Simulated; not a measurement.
# Ir2Ba2O6, r2SCAN: a self-consistent calculation at fixed positions

Program: an electronic-structure code (development build), plane waves with its own PAW datasets. The cell is strained, with displaced atoms. It was generated, and needn't be a real material.

## Input

Lengths are in Å, energies in eV and positions fractional. Keys for the starting density, mixing and convergence are left out.

```yaml
crystal:
  lattice:
    - [4.173546, 0.053427, -4.0534]
    - [-0.030479, 4.144091, -0.083906]
    - [4.10224, -0.114386, 3.982094]
  atoms:
    - { symbol: Ir, position: [0.007317, 0.975213, 0.986719] }
    - { symbol: Ir, position: [0.504494, 0.008018, 0.508264] }
    - { symbol: Ba, position: [0.986361, 0.489952, 0.49158] }
    - { symbol: Ba, position: [0.515483, 0.469821, 0.008468] }
    - { symbol: O, position: [0.253146, 0.017965, 0.226028] }
    - { symbol: O, position: [0.738202, 0.000671, 0.760882] }
    - { symbol: O, position: [0.999833, 0.504042, 0.003653] }
    - { symbol: O, position: [0.47971, 0.498273, 0.5006] }
    - { symbol: O, position: [0.247709, 0.011405, 0.746512] }
    - { symbol: O, position: [0.734327, 0.981291, 0.266386] }
kpoints:
  mp_grid: { grid: [3, 4, 3], shift: [0.0, 0.5, 0.0] }
magnetization:
  spin_polarized: false
scf:
  occupations: { method: fermi_dirac }
  lower_state_search: "off"
hamiltonian:
  pseudopotentials: { kind: paw }
  xc: r2scan
basis:
  ecutwfc: 500
```

## Result

- Free energy: -39238.7745 eV per cell, -3923.8775 eV per atom (its zero depends on the PAW datasets)
- Energy extrapolated to zero smearing: -39238.6485 eV per cell
- Valence electrons: 90
- k-points at the start of the run: 18
- Spin: not polarised

Electrons near each atom are the smooth valence density's integral over a sphere (radii in Å: Ir 1.40, Ba 1.40, O 0.95). The spheres may overlap, only waves up to 11 Å⁻¹ are summed, and the values aren't ionic charges.

| Atom | Electrons |
|---|---|
| Ir 1 | 16.18 |
| Ir 2 | 16.28 |
| Ba 3 | 7.38 |
| Ba 4 | 7.41 |
| O 5 | 5.67 |
| O 6 | 5.72 |
| O 7 | 5.71 |
| O 8 | 5.69 |
| O 9 | 5.75 |
| O 10 | 5.74 |

Long-wave Fourier components of the smooth valence density, as its integral over the cell times exp(-iG·r), in electrons:

| h k l | d, Å | Re | Im |
|---|---|---|---|
| 1 0 0 | 5.815 | -0.99 | 0.29 |
| 0 0 1 | 5.711 | 0.53 | 1.10 |
| 0 1 0 | 4.141 | 24.1 | -0.38 |
| 1 0 1 | 4.137 | 24.3 | -0.47 |
| 1 0 -1 | 4.015 | 24.0 | -1.55 |
| 0 1 -1 | 3.418 | 0.16 | -0.36 |
| 1 1 0 | 3.404 | -2.32 | 2.54 |
| 1 -1 0 | 3.343 | 0.17 | -3.17 |
| 0 1 1 | 3.291 | 0.59 | 3.74 |
| 1 -1 1 | 2.949 | 16.7 | -4.02 |
| 1 1 -1 | 2.944 | 16.9 | -1.53 |
| 2 0 0 | 2.907 | 16.4 | -1.84 |
| 1 1 1 | 2.905 | 16.1 | 1.23 |
| 0 0 2 | 2.856 | 16.2 | 0.34 |

This state isn't known to be the ground state.
